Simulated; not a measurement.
# F6KYBi2, PBEsol with spin-orbit coupling: a self-consistent calculation at fixed positions

Program: an electronic-structure code (development build), plane waves with its own PAW datasets. The cell is a known structure type with other elements put in, then strained and with its atoms displaced. It was generated, and needn't be a real material.

## Input

Lengths are in Å, energies in eV and positions fractional. Keys for the starting density, mixing and convergence are left out.

```yaml
crystal:
  lattice:
    - [0.007271, 4.490627, 4.495289]
    - [4.523741, -0.033187, 4.535747]
    - [4.495813, 4.503157, -0.00526]
  atoms:
    - { symbol: F, position: [0.774723, 0.234373, 0.218979] }
    - { symbol: F, position: [0.234454, 0.781042, 0.219501] }
    - { symbol: F, position: [0.223552, 0.767359, 0.776404] }
    - { symbol: F, position: [0.776808, 0.214619, 0.76835] }
    - { symbol: F, position: [0.229172, 0.228713, 0.754335] }
    - { symbol: F, position: [0.767531, 0.780857, 0.217286] }
    - { symbol: K, position: [0.494016, 0.509212, 0.496113] }
    - { symbol: "Y", position: [0.994772, 0.010492, 0.995921] }
    - { symbol: Bi, position: [0.248812, 0.255447, 0.256662] }
    - { symbol: Bi, position: [0.741005, 0.757127, 0.742856] }
kpoints:
  mp_grid: { grid: [4, 4, 4], shift: [0.5, 0.5, 0.0] }
magnetization:
  noncollinear: true
  spin_orbit: true
scf:
  occupations: { method: gaussian, width: 0.0548 }
hamiltonian:
  pseudopotentials: { kind: paw_fr }
  xc: pbesol
basis:
  ecutwfc: 420
```

## Result

- Free energy: -34687.8748 eV per cell, -3468.7875 eV per atom (its zero depends on the PAW datasets)
- Energy extrapolated to zero smearing: -34687.8748 eV per cell
- Valence electrons: 92
- k-points at the start of the run: 32
- Spin: spinor wavefunctions, with every site's spin moment under 0.01 μB

Electrons near each atom are the smooth valence density's integral over a sphere (radii in Å: F 0.96, K 1.40, Y 1.40, Bi 1.40). The spheres may overlap, only waves up to 11 Å⁻¹ are summed, and the values aren't ionic charges.

| Atom | Electrons |
|---|---|
| F 1 | 6.72 |
| F 2 | 6.70 |
| F 3 | 6.70 |
| F 4 | 6.72 |
| F 5 | 6.71 |
| F 6 | 6.71 |
| K 7 | 7.98 |
| Y 8 | 9.67 |
| Bi 9 | 12.64 |
| Bi 10 | 12.64 |

Long-wave Fourier components of the smooth valence density, as its integral over the cell times exp(-iG·r), in electrons:

| h k l | d, Å | Re | Im |
|---|---|---|---|
| 0 1 0 | 5.250 | 7.32 | -0.14 |
| 0 0 1 | 5.207 | 5.84 | 0.28 |
| 1 1 1 | 5.199 | 7.24 | 0.10 |
| 1 0 0 | 5.188 | 5.81 | -0.07 |
| 1 1 0 | 4.518 | 5.80 | -0.26 |
| 1 0 1 | 4.513 | 5.83 | 1.62 |
| 0 1 1 | 4.506 | 5.80 | 1.61 |
| 0 1 -1 | 3.209 | 17.7 | -0.31 |
| 1 2 1 | 3.203 | 17.3 | -1.66 |
| 1 -1 0 | 3.196 | 17.5 | 3.14 |
| 1 1 2 | 3.182 | 17.0 | 1.06 |
| 1 0 -1 | 3.178 | 17.4 | 0.75 |
| 2 1 1 | 3.177 | 17.1 | 0.37 |
| 1 2 0 | 2.738 | -0.76 | 0.08 |

This state isn't known to be the ground state.
